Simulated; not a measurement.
# Rb2B2H8, PBE: a self-consistent calculation at fixed positions

Program: an electronic-structure code (development build), plane waves with its own PAW datasets. The cell matches entry 4315655 of the Crystallography Open Database, at 1.041 times its volume per atom.

## Input

Lengths are in Å, energies in eV and positions fractional. Keys for the starting density, mixing and convergence are left out.

```yaml
crystal:
  lattice:
    - [0.0, 5.073329, 0.0]
    - [5.073329, 0.0, 0.0]
    - [2.536665, 2.536665, -3.96085]
  atoms:
    - { symbol: Rb, position: [0.2329, 0.2329, 0.5342] }
    - { symbol: Rb, position: [0.7671, 0.7671, 0.4658] }
    - { symbol: B, position: [0.5, 0.0, 0.0] }
    - { symbol: B, position: [0.0, 0.5, 0.0] }
    - { symbol: H, position: [0.4551, 0.2043, 0.8406] }
    - { symbol: H, position: [0.7957, 0.2957, 0.1594] }
    - { symbol: H, position: [0.7043, 0.9551, 0.8406] }
    - { symbol: H, position: [0.0449, 0.5449, 0.1594] }
    - { symbol: H, position: [0.5449, 0.0449, 0.1594] }
    - { symbol: H, position: [0.2043, 0.4551, 0.8406] }
    - { symbol: H, position: [0.2957, 0.7957, 0.1594] }
    - { symbol: H, position: [0.9551, 0.7043, 0.8406] }
kpoints:
  mp_grid: { grid: [4, 4, 5], shift: [0.5, 0.5, 0.0] }
magnetization:
  spin_polarized: false
scf:
  occupations: { method: fermi_dirac }
  lower_state_search: "off"
hamiltonian:
  pseudopotentials: { kind: paw }
  xc: pbe
basis:
  ecutwfc: 420
```

## Result

- Free energy: -6973.8223 eV per cell, -581.1519 eV per atom (its zero depends on the PAW datasets)
- Energy extrapolated to zero smearing: -6973.8223 eV per cell
- Valence electrons: 32
- k-points at the start of the run: 26
- Spin: not polarised

Electrons near each atom are the smooth valence density's integral over a sphere (radii in Å: Rb 1.40, B 1.15, H 0.66). The spheres may overlap, only waves up to 11 Å⁻¹ are summed, and the values aren't ionic charges.

| Atom | Electrons |
|---|---|
| Rb 1 | 7.56 |
| Rb 2 | 7.56 |
| B 3 | 4.26 |
| B 4 | 4.26 |
| H 5 | 0.90 |
| H 6 | 0.90 |
| H 7 | 0.90 |
| H 8 | 0.90 |
| H 9 | 0.90 |
| H 10 | 0.90 |
| H 11 | 0.90 |
| H 12 | 0.90 |

Long-wave Fourier components of the smooth valence density, as its integral over the cell times exp(-iG·r), in electrons:

| h k l | d, Å | Re | Im |
|---|---|---|---|
| 0 1 0 | 4.272 | 1.26 | 0.00 |
| 1 0 0 | 4.272 | 1.26 | 0.00 |
| 0 1 1 | 4.272 | 1.26 | 0.00 |
| 1 0 1 | 4.272 | 1.26 | 0.00 |
| 0 0 1 | 3.961 | -3.03 | 0.00 |
| 1 -1 0 | 3.587 | 3.08 | 0.00 |
| 1 1 1 | 3.587 | 3.08 | 0.00 |
| 1 1 0 | 2.659 | -10.8 | 2.26 |
| 1 1 2 | 2.659 | -10.8 | -2.26 |
| 1 -1 1 | 2.659 | -10.8 | 2.26 |
| 1 -1 -1 | 2.659 | -10.8 | -2.26 |
| 0 2 1 | 2.537 | 8.93 | 0.00 |
| 2 0 1 | 2.537 | 8.93 | 0.00 |
| 0 1 -1 | 2.342 | -1.75 | 0.00 |

This state isn't known to be the ground state.
